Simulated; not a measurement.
# CdGa2O6, r2SCAN: a self-consistent calculation at fixed positions

Program: an electronic-structure code (development build), plane waves with its own PAW datasets. The cell is a known structure type with other elements put in, then strained and with its atoms displaced. It was generated, and needn't be a real material.

## Input

Lengths are in Å, energies in eV and positions fractional. Keys for the starting density, mixing and convergence are left out.

```yaml
crystal:
  lattice:
    - [4.60041, 0.109466, -0.024044]
    - [-2.205404, 3.974825, 0.089307]
    - [-0.024239, 0.089963, 4.794502]
  atoms:
    - { symbol: Cd, position: [0.984836, 0.987309, 0.992228] }
    - { symbol: Ga, position: [0.344868, 0.690123, 0.525697] }
    - { symbol: Ga, position: [0.702609, 0.35707, 0.503683] }
    - { symbol: O, position: [0.62461, 0.026887, 0.300039] }
    - { symbol: O, position: [0.981434, 0.618757, 0.293266] }
    - { symbol: O, position: [0.404327, 0.387783, 0.300121] }
    - { symbol: O, position: [0.974805, 0.362379, 0.723517] }
    - { symbol: O, position: [0.387866, 0.00279, 0.710512] }
    - { symbol: O, position: [0.620951, 0.611635, 0.715796] }
kpoints:
  mp_grid: { grid: [5, 5, 4], shift: [0.5, 0.5, 0.0] }
magnetization:
  spin_polarized: false
scf:
  occupations: { method: fermi_dirac }
  lower_state_search: "off"
hamiltonian:
  pseudopotentials: { kind: paw }
  xc: r2scan
basis:
  ecutwfc: 500
```

## Result

- Free energy: -19245.9139 eV per cell, -2138.4349 eV per atom (its zero depends on the PAW datasets)
- Energy extrapolated to zero smearing: -19245.7562 eV per cell
- Valence electrons: 82
- k-points at the start of the run: 51
- Spin: not polarised

Electrons near each atom are the smooth valence density's integral over a sphere (radii in Å: Cd 1.40, Ga 1.40, O 0.95). The spheres may overlap, only waves up to 11 Å⁻¹ are summed, and the values aren't ionic charges.

| Atom | Electrons |
|---|---|
| Cd 1 | 18.69 |
| Ga 2 | 15.19 |
| Ga 3 | 16.81 |
| O 4 | 5.77 |
| O 5 | 5.87 |
| O 6 | 5.67 |
| O 7 | 5.88 |
| O 8 | 5.83 |
| O 9 | 5.84 |

Long-wave Fourier components of the smooth valence density, as its integral over the cell times exp(-iG·r), in electrons:

| h k l | d, Å | Re | Im |
|---|---|---|---|
| 0 0 1 | 4.792 | -13.0 | 3.21 |
| 1 0 0 | 4.076 | 1.55 | 5.18 |
| 0 1 0 | 4.024 | 0.72 | 1.39 |
| 1 -1 0 | 3.912 | -1.01 | -1.57 |
| 0 1 1 | 3.141 | 22.3 | 0.44 |
| 1 0 1 | 3.119 | 24.3 | -0.49 |
| 1 0 -1 | 3.091 | 21.8 | -0.20 |
| 1 -1 -1 | 3.074 | 26.8 | 1.29 |
| 0 1 -1 | 3.025 | 24.1 | -0.22 |
| 1 -1 1 | 2.989 | 22.3 | 0.40 |
| 0 0 2 | 2.396 | 7.30 | -0.06 |
| 1 1 0 | 2.366 | 17.4 | -3.16 |
| 2 -1 0 | 2.298 | 16.3 | -1.23 |
| 1 -2 0 | 2.270 | 14.6 | 1.08 |

This state isn't known to be the ground state.
